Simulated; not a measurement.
# Cr6Os2, r2SCAN: a self-consistent calculation at fixed positions

Program: an electronic-structure code (development build), plane waves with its own PAW datasets. The cell is strained, with displaced atoms. It was generated, and needn't be a real material.

## Input

Lengths are in Å, energies in eV and positions fractional. Keys for the starting density, mixing and convergence are left out.

```yaml
crystal:
  lattice:
    - [4.738056, 0.044156, 0.106918]
    - [0.044156, 4.857406, 0.190485]
    - [0.106918, 0.190485, 4.847728]
  atoms:
    - { symbol: Cr, position: [0.258496, 0.049375, 0.447801] }
    - { symbol: Cr, position: [0.500909, 0.789698, 0.017418] }
    - { symbol: Cr, position: [0.768241, 0.976745, 0.503253] }
    - { symbol: Cr, position: [0.512732, 0.227621, 0.93869] }
    - { symbol: Cr, position: [0.096465, 0.484263, 0.796049] }
    - { symbol: Cr, position: [0.983731, 0.547284, 0.256795] }
    - { symbol: Os, position: [0.017537, 0.968678, 0.003762] }
    - { symbol: Os, position: [0.497341, 0.506622, 0.512849] }
kpoints:
  mp_grid: { grid: [4, 4, 4], shift: [0.0, 0.5, 0.5] }
magnetization:
  spin_polarized: false
scf:
  occupations: { method: fermi_dirac }
  lower_state_search: "off"
hamiltonian:
  pseudopotentials: { kind: paw }
  xc: r2scan
basis:
  ecutwfc: 500
```

## Result

- Free energy: -43086.4229 eV per cell, -5385.8029 eV per atom (its zero depends on the PAW datasets)
- Energy extrapolated to zero smearing: -43086.2722 eV per cell
- Valence electrons: 116
- k-points at the start of the run: 32
- Spin: not polarised

Electrons near each atom are the smooth valence density's integral over a sphere (radii in Å: Cr 1.40, Os 1.40). The spheres may overlap, only waves up to 11 Å⁻¹ are summed, and the values aren't ionic charges.

| Atom | Electrons |
|---|---|
| Cr 1 | 13.65 |
| Cr 2 | 13.87 |
| Cr 3 | 13.58 |
| Cr 4 | 13.91 |
| Cr 5 | 13.85 |
| Cr 6 | 13.77 |
| Os 7 | 15.16 |
| Os 8 | 15.07 |

Long-wave Fourier components of the smooth valence density, as the integral over the cell of the density times exp(-iG·r), in electrons:

| h k l | d, Å | Re | Im |
|---|---|---|---|
| 0 1 0 | 4.846 | 4.26 | 3.18 |
| 0 0 1 | 4.833 | 2.62 | -0.16 |
| 1 0 0 | 4.734 | -1.48 | -6.16 |
| 0 1 1 | 3.563 | 10.7 | -0.64 |
| 1 0 1 | 3.458 | 5.13 | -8.14 |
| 1 1 0 | 3.413 | -5.58 | 8.60 |
| 1 -1 0 | 3.360 | 3.27 | 0.07 |
| 1 0 -1 | 3.311 | -0.78 | 3.29 |
| 0 1 -1 | 3.296 | -5.49 | 6.69 |
| 1 1 1 | 2.909 | -11.3 | 3.72 |
| 1 -1 -1 | 2.789 | -2.56 | -2.15 |
| 1 -1 1 | 2.729 | -18.0 | -0.12 |
| 1 1 -1 | 2.681 | 7.87 | -1.98 |
| 0 2 0 | 2.423 | 27.2 | -1.49 |

This state isn't known to be the ground state. Spin polarisation was switched off, and a magnetic state may lie much lower.
